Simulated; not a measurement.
# Ba2YbReO6, PBE: a self-consistent calculation at fixed positions

Program: an electronic-structure code (development build), plane waves with its own PAW datasets. The cell is disordered. It was generated, and needn't be a real material.

## Input

Lengths are in Å, energies in eV and positions fractional. Keys for the starting density, mixing and convergence are left out.

```yaml
crystal:
  lattice:
    - [5.599434, -0.256211, -0.020442]
    - [-0.25925, 5.174501, -0.656428]
    - [-0.6147, -0.713305, 5.827039]
  atoms:
    - { symbol: Ba, position: [0.619942, 0.487591, 0.82459] }
    - { symbol: Ba, position: [0.222659, 0.738645, 0.449184] }
    - { symbol: Yb, position: [0.848957, 0.166359, 0.343492] }
    - { symbol: Re, position: [0.38873, 0.009832, 0.016709] }
    - { symbol: O, position: [0.717317, 0.994677, 0.717033] }
    - { symbol: O, position: [0.694035, 0.755519, 0.458247] }
    - { symbol: O, position: [0.066381, 0.371861, 0.825352] }
    - { symbol: O, position: [0.462449, 0.335025, 0.346434] }
    - { symbol: O, position: [0.07025, 0.701427, 0.964642] }
    - { symbol: O, position: [0.130981, 0.309883, 0.094953] }
kpoints:
  mp_grid: { grid: [3, 4, 3], shift: [0.0, 0.0, 0.5] }
magnetization:
  spin_polarized: false
scf:
  occupations: { method: fermi_dirac }
  lower_state_search: "off"
hamiltonian:
  pseudopotentials: { kind: paw }
  xc: pbe
basis:
  ecutwfc: 420
```

## Result

- Free energy: -39957.6178 eV per cell, -3995.7618 eV per atom (its zero depends on the PAW datasets)
- Energy extrapolated to zero smearing: -39957.4594 eV per cell
- Valence electrons: 95
- k-points at the start of the run: 19
- Spin: not polarised

Electrons near each atom are the smooth valence density's integral over a sphere (radii in Å: Ba 1.40, Yb 1.40, Re 1.40, O 0.95). The spheres may overlap, only waves up to 11 Å⁻¹ are summed, and the values aren't ionic charges.

| Atom | Electrons |
|---|---|
| Ba 1 | 7.46 |
| Ba 2 | 7.44 |
| Yb 3 | 22.05 |
| Re 4 | 13.36 |
| O 5 | 5.43 |
| O 6 | 5.47 |
| O 7 | 5.43 |
| O 8 | 5.53 |
| O 9 | 5.47 |
| O 10 | 5.50 |

Long-wave Fourier components of the smooth valence density, as the integral over the cell of the density times exp(-iG·r), in electrons:

| h k l | d, Å | Re | Im |
|---|---|---|---|
| 0 0 1 | 5.684 | 0.07 | -12.3 |
| 1 0 0 | 5.534 | 4.03 | 7.73 |
| 0 1 0 | 5.033 | 10.7 | -15.2 |
| 0 1 -1 | 4.348 | 13.8 | 9.16 |
| 1 0 -1 | 4.248 | -5.37 | -14.5 |
| 1 -1 0 | 3.975 | -12.5 | 14.5 |
| 1 0 1 | 3.732 | 0.95 | -24.2 |
| 1 1 0 | 3.514 | 5.44 | 0.08 |
| 1 -1 1 | 3.432 | 2.46 | -12.0 |
| 1 1 -1 | 3.406 | -19.8 | 7.99 |
| 0 1 1 | 3.372 | -14.9 | -6.77 |
| 1 -1 -1 | 3.107 | -12.8 | -16.1 |
| 0 0 2 | 2.842 | 2.97 | 23.2 |
| 0 1 -2 | 2.793 | -6.51 | 17.9 |

This state isn't known to be the ground state.
